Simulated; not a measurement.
# Sr6P8, a composed functional: a self-consistent calculation at fixed positions

Program: an electronic-structure code (development build), plane waves with its own PAW datasets. The cell is a slab in vacuum. It was generated, and needn't be a real material.

## Input

Lengths are in Å, energies in eV and positions fractional. Keys for the starting density, mixing and convergence are left out.

```yaml
crystal:
  lattice:
    - [11.822545, 0.0, 0.0]
    - [1.971557, -7.378415, 0.0]
    - [0.0, 0.0, 16.578163]
  atoms:
    - { symbol: Sr, position: [0.732304, 0.885926, 0.210147] }
    - { symbol: Sr, position: [0.464741, 0.471132, 0.028798] }
    - { symbol: P, position: [0.911449, 0.802037, 0.077417] }
    - { symbol: P, position: [0.867478, 0.090451, 0.09906] }
    - { symbol: P, position: [0.281623, 0.554029, 0.167646] }
    - { symbol: P, position: [0.345142, 0.280218, 0.134089] }
    - { symbol: Sr, position: [0.123496, 0.50367, 0.0299] }
    - { symbol: Sr, position: [0.807685, 0.456827, 0.029188] }
    - { symbol: Sr, position: [0.394615, 0.878042, 0.195396] }
    - { symbol: Sr, position: [0.080483, 0.885974, 0.214032] }
    - { symbol: P, position: [0.688741, 0.241194, 0.131606] }
    - { symbol: P, position: [0.949074, 0.605904, 0.159039] }
    - { symbol: P, position: [0.204793, 0.110393, 0.110366] }
    - { symbol: P, position: [0.584343, 0.762143, 0.05751] }
kpoints:
  mp_grid: { grid: [2, 3, 1], shift: [0.5, 0.5, 0.0] }
magnetization:
  spin_polarized: false
scf:
  occupations: { method: fermi_dirac, width: 0.0209 }
  lower_state_search: "off"
hamiltonian:
  pseudopotentials: { kind: paw }
  xc:
    exchange: { pbe: { weight: 1.0, kappa: 0.634, mu: 0.2217 } }
    correlation: pbe
basis:
  ecutwfc: 420
```

## Result

- Free energy: -27290.1425 eV per cell, -1949.2959 eV per atom (its zero depends on the PAW datasets)
- Energy extrapolated to zero smearing: -27290.1340 eV per cell
- Valence electrons: 100
- k-points at the start of the run: 3
- Spin: not polarised

Electrons near each atom are the smooth valence density's integral over a sphere (radii in Å: Sr 1.40, P 1.39). The spheres may overlap, only waves up to 11 Å⁻¹ are summed, and the values aren't ionic charges.

| Atom | Electrons |
|---|---|
| Sr 1 | 8.05 |
| Sr 2 | 8.05 |
| P 3 | 4.99 |
| P 4 | 4.70 |
| P 5 | 4.59 |
| P 6 | 4.63 |
| Sr 7 | 8.06 |
| Sr 8 | 8.06 |
| Sr 9 | 8.05 |
| Sr 10 | 8.02 |
| P 11 | 4.44 |
| P 12 | 4.77 |
| P 13 | 4.32 |
| P 14 | 4.18 |

Long-wave Fourier components of the smooth valence density, as its integral over the cell times exp(-iG·r), in electrons:

| h k l | d, Å | Re | Im |
|---|---|---|---|
| 0 0 1 | 16.578 | 64.7 | -58.9 |
| 1 0 0 | 11.422 | 4.04 | 0.36 |
| 1 0 1 | 9.406 | -0.15 | -0.70 |
| 1 0 -1 | 9.406 | 4.22 | 5.14 |
| 0 0 2 | 8.289 | 5.42 | -56.0 |
| 0 1 0 | 7.378 | -5.37 | 12.2 |
| 1 1 0 | 7.088 | -0.20 | 7.54 |
| 0 1 1 | 6.741 | -3.01 | -9.17 |
| 0 1 -1 | 6.741 | -27.7 | 12.0 |
| 1 0 2 | 6.709 | -1.36 | 3.05 |
| 1 0 -2 | 6.709 | 0.16 | 7.47 |
| 1 1 1 | 6.517 | 5.53 | 3.29 |
| 1 1 -1 | 6.517 | -6.97 | 3.75 |
| 2 0 0 | 5.711 | -4.95 | 6.20 |

This state isn't known to be the ground state.
